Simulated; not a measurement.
# Sm2Se8Ge2K2, a composed functional: a self-consistent calculation at fixed positions

Program: an electronic-structure code (development build), plane waves with its own PAW datasets. The cell is strained, with displaced atoms. It was generated, and needn't be a real material.

## Input

Lengths are in Å, energies in eV and positions fractional. Keys for the starting density, mixing and convergence are left out.

```yaml
crystal:
  lattice:
    - [6.814076, -0.124193, -0.311266]
    - [-0.128215, 7.178461, -0.264727]
    - [-3.209757, -0.270771, 8.448231]
  atoms:
    - { symbol: Sm, position: [0.230811, 0.29922, 0.458896] }
    - { symbol: Sm, position: [0.720751, 0.770286, 0.552562] }
    - { symbol: Se, position: [0.512813, 0.038164, 0.725212] }
    - { symbol: Se, position: [0.567515, 0.521505, 0.30217] }
    - { symbol: Se, position: [0.553143, 0.514414, 0.737941] }
    - { symbol: Se, position: [0.463193, 0.050468, 0.297248] }
    - { symbol: Ge, position: [0.298256, 0.744058, 0.659945] }
    - { symbol: Ge, position: [0.719663, 0.258109, 0.321801] }
    - { symbol: Se, position: [0.936071, 0.26426, 0.16556] }
    - { symbol: Se, position: [0.097908, 0.773927, 0.855485] }
    - { symbol: Se, position: [0.076587, 0.697808, 0.420152] }
    - { symbol: Se, position: [0.910272, 0.164866, 0.570347] }
    - { symbol: K, position: [0.741614, 0.739591, 0.058111] }
    - { symbol: K, position: [0.215479, 0.29279, 0.949517] }
kpoints:
  mp_grid: { grid: [3, 3, 2], shift: [0.0, 0.5, 0.0] }
magnetization:
  spin_polarized: false
scf:
  occupations: { method: fermi_dirac }
  lower_state_search: "off"
hamiltonian:
  pseudopotentials: { kind: paw }
  xc: { exchange: { slater: 0.27, rpbe: 0.73 }, correlation: pbe }
basis:
  ecutwfc: 420
```

## Result

- Free energy: -71467.6328 eV per cell, -5104.8309 eV per atom (its zero depends on the PAW datasets)
- Energy extrapolated to zero smearing: -71466.7759 eV per cell
- Valence electrons: 206
- k-points at the start of the run: 10
- Spin: not polarised

Electrons near each atom are the smooth valence density's integral over a sphere (radii in Å: Sm 1.40, Se 1.40, Ge 1.40, K 1.40). The spheres may overlap, only waves up to 11 Å⁻¹ are summed, and the values aren't ionic charges.

| Atom | Electrons |
|---|---|
| Sm 1 | 13.70 |
| Sm 2 | 13.69 |
| Se 3 | 14.98 |
| Se 4 | 15.29 |
| Se 5 | 15.08 |
| Se 6 | 15.17 |
| Ge 7 | 13.32 |
| Ge 8 | 13.60 |
| Se 9 | 15.11 |
| Se 10 | 14.93 |
| Se 11 | 15.29 |
| Se 12 | 15.14 |
| K 13 | 7.84 |
| K 14 | 7.82 |

Long-wave Fourier components of the smooth valence density, as its integral over the cell times exp(-iG·r), in electrons:

| h k l | d, Å | Re | Im |
|---|---|---|---|
| 0 0 1 | 8.274 | -47.8 | -0.71 |
| 0 1 0 | 7.158 | -3.38 | -2.81 |
| 1 0 -1 | 6.356 | -11.7 | 3.16 |
| 1 0 0 | 6.250 | -10.9 | 7.22 |
| 0 1 -1 | 5.636 | 34.0 | -8.75 |
| 0 1 1 | 5.216 | -37.0 | 9.76 |
| 1 -1 0 | 4.861 | -8.69 | 0.58 |
| 1 -1 -1 | 4.762 | 5.87 | -13.0 |
| 1 1 -1 | 4.744 | 5.17 | -14.1 |
| 1 1 0 | 4.569 | 10.8 | -3.58 |
| 1 0 -2 | 4.339 | 29.0 | -7.00 |
| 1 0 1 | 4.239 | 25.4 | -9.04 |
| 0 0 2 | 4.137 | -23.7 | 8.21 |
| 1 -1 1 | 3.787 | 2.01 | -2.16 |

This state isn't known to be the ground state.
